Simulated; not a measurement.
# NaBiCs2Cl6, HSE06: a self-consistent calculation at fixed positions

Program: an electronic-structure code (development build), plane waves with its own PAW datasets. The cell is strained, with displaced atoms. It was generated, and needn't be a real material.

## Input

Lengths are in Å, energies in eV and positions fractional. Keys for the starting density, mixing and convergence are left out.

```yaml
crystal:
  lattice:
    - [0.049673, 5.585029, 5.37532]
    - [5.494588, 0.011174, 5.413818]
    - [5.47868, 5.60762, 0.027082]
  atoms:
    - { symbol: Na, position: [0.024049, 0.937026, 0.01538] }
    - { symbol: Bi, position: [0.501864, 0.528368, 0.491698] }
    - { symbol: Cs, position: [0.217885, 0.236679, 0.245213] }
    - { symbol: Cs, position: [0.724194, 0.783753, 0.726498] }
    - { symbol: Cl, position: [0.725202, 0.274224, 0.243621] }
    - { symbol: Cl, position: [0.237399, 0.741017, 0.264884] }
    - { symbol: Cl, position: [0.296081, 0.753547, 0.705433] }
    - { symbol: Cl, position: [0.739987, 0.242287, 0.76194] }
    - { symbol: Cl, position: [0.270668, 0.27559, 0.698616] }
    - { symbol: Cl, position: [0.720707, 0.73743, 0.26708] }
kpoints:
  mp_grid: { grid: [2, 2, 2], shift: [0, 0, 0] }
magnetization:
  spin_polarized: false
scf:
  occupations: { method: fermi_dirac }
hamiltonian:
  pseudopotentials: { kind: paw }
  xc: hse06
basis:
  ecutwfc: 420
```

## Result

The hybrid ran on the mesh above. Its free energy and density were then corrected to a 3×3×3 mesh, by adding the change that a PBE run showed between the two meshes.

- Free energy: -31734.2448 eV per cell, -3173.4245 eV per atom (its zero depends on the PAW datasets)
- Valence electrons: 84
- k-points at the start of the run: 8
- Spin: not polarised

Electrons near each atom are the smooth valence density's integral over a sphere (radii in Å: Na 1.40, Bi 1.40, Cs 1.40, Cl 1.28). The spheres may overlap, only waves up to 11 Å⁻¹ are summed, and the values aren't ionic charges.

| Atom | Electrons |
|---|---|
| Na 1 | 8.22 |
| Bi 2 | 12.79 |
| Cs 3 | 6.68 |
| Cs 4 | 6.68 |
| Cl 5 | 6.23 |
| Cl 6 | 6.24 |
| Cl 7 | 6.33 |
| Cl 8 | 6.21 |
| Cl 9 | 6.25 |
| Cl 10 | 6.38 |

Long-wave Fourier components of the smooth valence density, as the integral over the cell of the density times exp(-iG·r), in electrons:

| h k l | d, Å | Re | Im |
|---|---|---|---|
| 1 1 1 | 6.357 | -5.97 | 2.28 |
| 0 1 0 | 6.340 | -5.10 | 4.99 |
| 0 0 1 | 6.314 | -9.29 | -1.95 |
| 1 0 0 | 6.280 | -8.65 | -0.85 |
| 1 0 1 | 5.591 | 18.9 | -1.97 |
| 0 1 1 | 5.461 | 18.7 | 0.11 |
| 1 1 0 | 5.381 | 18.8 | -1.86 |
| 1 1 2 | 3.919 | 15.9 | 2.91 |
| 1 -1 0 | 3.895 | 15.3 | 0.28 |
| 0 1 -1 | 3.881 | 15.4 | -2.39 |
| 2 1 1 | 3.873 | 15.6 | -0.83 |
| 1 2 1 | 3.856 | 14.6 | 3.14 |
| 1 0 -1 | 3.810 | 17.5 | 3.94 |
| 2 1 2 | 3.360 | -0.29 | 0.49 |

This state isn't known to be the ground state.
